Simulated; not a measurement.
# RhLaIn8, PBE: a self-consistent calculation at fixed positions

Program: an electronic-structure code (development build), plane waves with its own PAW datasets. The cell is a crystal's, with a point defect. It was generated, and needn't be a real material.

## Input

Lengths are in Å, energies in eV and positions fractional. Keys for the starting density, mixing and convergence are left out.

```yaml
crystal:
  lattice:
    - [4.705356, -0.022583, -0.049592]
    - [-0.022583, 4.771859, -0.027089]
    - [-0.130302, -0.071176, 11.838754]
  atoms:
    - { symbol: Rh, position: [0.035193, 0.003303, 0.99639] }
    - { symbol: La, position: [0.012118, 0.009012, 0.299247] }
    - { symbol: In, position: [0.465798, 0.009497, 0.502726] }
    - { symbol: In, position: [0.015185, 0.496831, 0.496346] }
    - { symbol: In, position: [0.509924, 0.023379, 0.121618] }
    - { symbol: In, position: [0.992996, 0.500953, 0.11609] }
    - { symbol: In, position: [0.527144, 0.996054, 0.880682] }
    - { symbol: In, position: [0.9925, 0.502607, 0.883285] }
    - { symbol: In, position: [0.47143, 0.499802, 0.298807] }
    - { symbol: In, position: [0.512029, 0.511886, 0.697167] }
kpoints:
  mp_grid: { grid: [4, 4, 2], shift: [0.0, 0.0, 0.0] }
magnetization:
  spin_polarized: false
scf:
  occupations: { method: fermi_dirac }
  lower_state_search: "off"
hamiltonian:
  pseudopotentials: { kind: paw }
  xc: pbe
basis:
  ecutwfc: 420
```

## Result

- Free energy: -57437.7296 eV per cell, -5743.7730 eV per atom (its zero depends on the PAW datasets)
- Energy extrapolated to zero smearing: -57437.6493 eV per cell
- Valence electrons: 132
- k-points at the start of the run: 20
- Spin: not polarised

Electrons near each atom are the smooth valence density's integral over a sphere (radii in Å: Rh 1.40, La 1.40, In 1.40). The spheres may overlap, only waves up to 11 Å⁻¹ are summed, and the values aren't ionic charges.

| Atom | Electrons |
|---|---|
| Rh 1 | 16.34 |
| La 2 | 8.33 |
| In 3 | 11.38 |
| In 4 | 11.39 |
| In 5 | 11.59 |
| In 6 | 11.58 |
| In 7 | 11.46 |
| In 8 | 11.48 |
| In 9 | 11.50 |
| In 10 | 11.34 |

Long-wave Fourier components of the smooth valence density, as its integral over the cell times exp(-iG·r), in electrons:

| h k l | d, Å | Re | Im |
|---|---|---|---|
| 0 0 1 | 11.836 | 17.3 | -9.61 |
| 0 0 2 | 5.918 | 16.3 | 5.08 |
| 0 1 0 | 4.771 | 0.78 | -1.77 |
| 1 0 0 | 4.704 | 1.03 | -4.54 |
| 0 1 -1 | 4.444 | 19.8 | 5.20 |
| 0 1 1 | 4.407 | 15.2 | -5.78 |
| 1 0 -1 | 4.404 | 21.2 | 8.88 |
| 1 0 1 | 4.340 | 14.1 | -3.27 |
| 0 0 3 | 3.945 | -8.38 | 5.00 |
| 0 1 -2 | 3.736 | 22.4 | -4.62 |
| 1 0 -2 | 3.722 | 22.3 | -9.08 |
| 0 1 2 | 3.693 | 20.3 | 2.09 |
| 1 0 2 | 3.644 | 23.4 | 0.66 |
| 1 -1 0 | 3.366 | -16.4 | -2.30 |

This state isn't known to be the ground state.
